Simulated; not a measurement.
# O2LiN, PBE: a self-consistent calculation at fixed positions

Program: an electronic-structure code (development build), plane waves with its own PAW datasets. The cell is a known structure type with other elements put in, at an estimated volume. It was generated, and needn't be a real material.

## Input

Lengths are in Å, energies in eV and positions fractional. Keys for the starting density, mixing and convergence are left out.

```yaml
crystal:
  lattice:
    - [2.844809, 0.0, 0.0]
    - [-1.422404, 2.463677, 0.0]
    - [0.0, -1.642448, 4.717195]
  atoms:
    - { symbol: O, position: [0.2416, 0.4832, 0.7248] }
    - { symbol: O, position: [0.7584, 0.5168, 0.2752] }
    - { symbol: Li, position: [0.0, 0.0, 0.0] }
    - { symbol: "N", position: [0.5, 0.0, 0.5] }
kpoints:
  mp_grid: { grid: [7, 8, 4], shift: [0.5, 0.0, 0.0] }
magnetization:
  spin_polarized: false
scf:
  occupations: { method: fermi_dirac, width: 0.0558 }
  lower_state_search: "off"
hamiltonian:
  pseudopotentials: { kind: paw }
  xc: pbe
basis:
  ecutwfc: 420
```

## Result

- Free energy: -1716.5622 eV per cell, -429.1406 eV per atom (its zero depends on the PAW datasets)
- Energy extrapolated to zero smearing: -1716.5622 eV per cell
- Valence electrons: 20
- k-points at the start of the run: 114
- Spin: not polarised

Electrons near each atom are the smooth valence density's integral over a sphere (radii in Å: O 0.95, Li 1.40, N 1.02). The spheres may overlap, only waves up to 11 Å⁻¹ are summed, and the values aren't ionic charges.

| Atom | Electrons |
|---|---|
| O 1 | 5.44 |
| O 2 | 5.44 |
| Li 3 | 3.36 |
| N 4 | 4.16 |

Long-wave Fourier components of the smooth valence density, as the integral over the cell of the density times exp(-iG·r), in electrons:

| h k l | d, Å | Re | Im |
|---|---|---|---|
| 0 0 1 | 4.717 | -3.36 | 0.00 |
| 0 1 -1 | 2.427 | -0.41 | 0.00 |
| 1 0 0 | 2.427 | -0.41 | 0.00 |
| 1 -1 0 | 2.427 | -0.41 | 0.00 |
| 0 0 2 | 2.359 | -2.83 | 0.00 |
| 0 1 0 | 2.327 | -3.09 | 0.00 |
| 1 0 -1 | 2.327 | -3.09 | 0.00 |
| 1 -1 1 | 2.327 | -3.09 | 0.00 |
| 0 1 -2 | 2.022 | 9.24 | 0.00 |
| 1 0 1 | 2.022 | 9.24 | 0.00 |
| 1 -1 -1 | 2.022 | 9.24 | 0.00 |
| 0 1 1 | 1.858 | 1.14 | 0.00 |
| 1 0 -2 | 1.858 | 1.14 | 0.00 |
| 1 -1 2 | 1.858 | 1.14 | 0.00 |

This state isn't known to be the ground state.
